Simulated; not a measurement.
# NiF6Bi2Na, PBE: a self-consistent calculation at fixed positions

Program: an electronic-structure code (development build), plane waves with its own PAW datasets. The cell is a known structure type with other elements put in, then strained and with its atoms displaced. It was generated, and needn't be a real material.

## Input

Lengths are in Å, energies in eV and positions fractional. Keys for the starting density, mixing and convergence are left out.

```yaml
crystal:
  lattice:
    - [-0.054407, 4.057949, 4.091068]
    - [3.862436, 0.00125, 4.035411]
    - [3.892314, 4.03217, -0.028628]
  atoms:
    - { symbol: Ni, position: [0.001441, 0.010514, 0.988013] }
    - { symbol: F, position: [0.757727, 0.24236, 0.226264] }
    - { symbol: F, position: [0.216546, 0.777004, 0.235803] }
    - { symbol: F, position: [0.220793, 0.78273, 0.772168] }
    - { symbol: F, position: [0.767496, 0.219714, 0.788852] }
    - { symbol: F, position: [0.249459, 0.196256, 0.774629] }
    - { symbol: F, position: [0.766045, 0.771283, 0.21878] }
    - { symbol: Bi, position: [0.235824, 0.245002, 0.262878] }
    - { symbol: Bi, position: [0.743127, 0.750745, 0.760139] }
    - { symbol: Na, position: [0.513801, 0.503597, 0.502633] }
kpoints:
  mp_grid: { grid: [4, 4, 4], shift: [0.0, 0.5, 0.5] }
magnetization:
  spin_polarized: false
scf:
  occupations: { method: fermi_dirac }
  lower_state_search: "off"
hamiltonian:
  pseudopotentials: { kind: paw }
  xc: pbe
basis:
  ecutwfc: 420
```

## Result

- Free energy: -36965.9161 eV per cell, -3696.5916 eV per atom (its zero depends on the PAW datasets)
- Energy extrapolated to zero smearing: -36965.7599 eV per cell
- Valence electrons: 99
- k-points at the start of the run: 32
- Spin: not polarised

Electrons near each atom are the smooth valence density's integral over a sphere (radii in Å: Ni 1.38, F 0.96, Bi 1.40, Na 1.40). The spheres may overlap, only waves up to 11 Å⁻¹ are summed, and the values aren't ionic charges.

| Atom | Electrons |
|---|---|
| Ni 1 | 19.73 |
| F 2 | 6.73 |
| F 3 | 6.71 |
| F 4 | 6.78 |
| F 5 | 6.76 |
| F 6 | 6.74 |
| F 7 | 6.70 |
| Bi 8 | 12.53 |
| Bi 9 | 12.52 |
| Na 10 | 8.73 |

Long-wave Fourier components of the smooth valence density, as its integral over the cell times exp(-iG·r), in electrons:

| h k l | d, Å | Re | Im |
|---|---|---|---|
| 1 0 0 | 4.679 | 12.6 | 0.74 |
| 0 0 1 | 4.639 | 13.8 | 1.17 |
| 1 1 1 | 4.594 | 12.5 | 1.02 |
| 0 1 0 | 4.593 | 15.1 | -0.65 |
| 1 1 0 | 4.077 | 15.0 | -3.57 |
| 1 0 1 | 4.044 | 15.0 | 1.22 |
| 0 1 1 | 3.904 | 15.1 | 2.53 |
| 2 1 1 | 2.881 | 24.5 | -0.36 |
| 0 1 -1 | 2.862 | 25.3 | -3.19 |
| 1 0 -1 | 2.850 | 24.2 | 1.88 |
| 1 -1 0 | 2.817 | 24.3 | -2.35 |
| 1 1 2 | 2.800 | 24.3 | 1.08 |
| 1 2 1 | 2.790 | 24.5 | -2.45 |
| 2 1 0 | 2.467 | 4.52 | 0.24 |

This state isn't known to be the ground state.
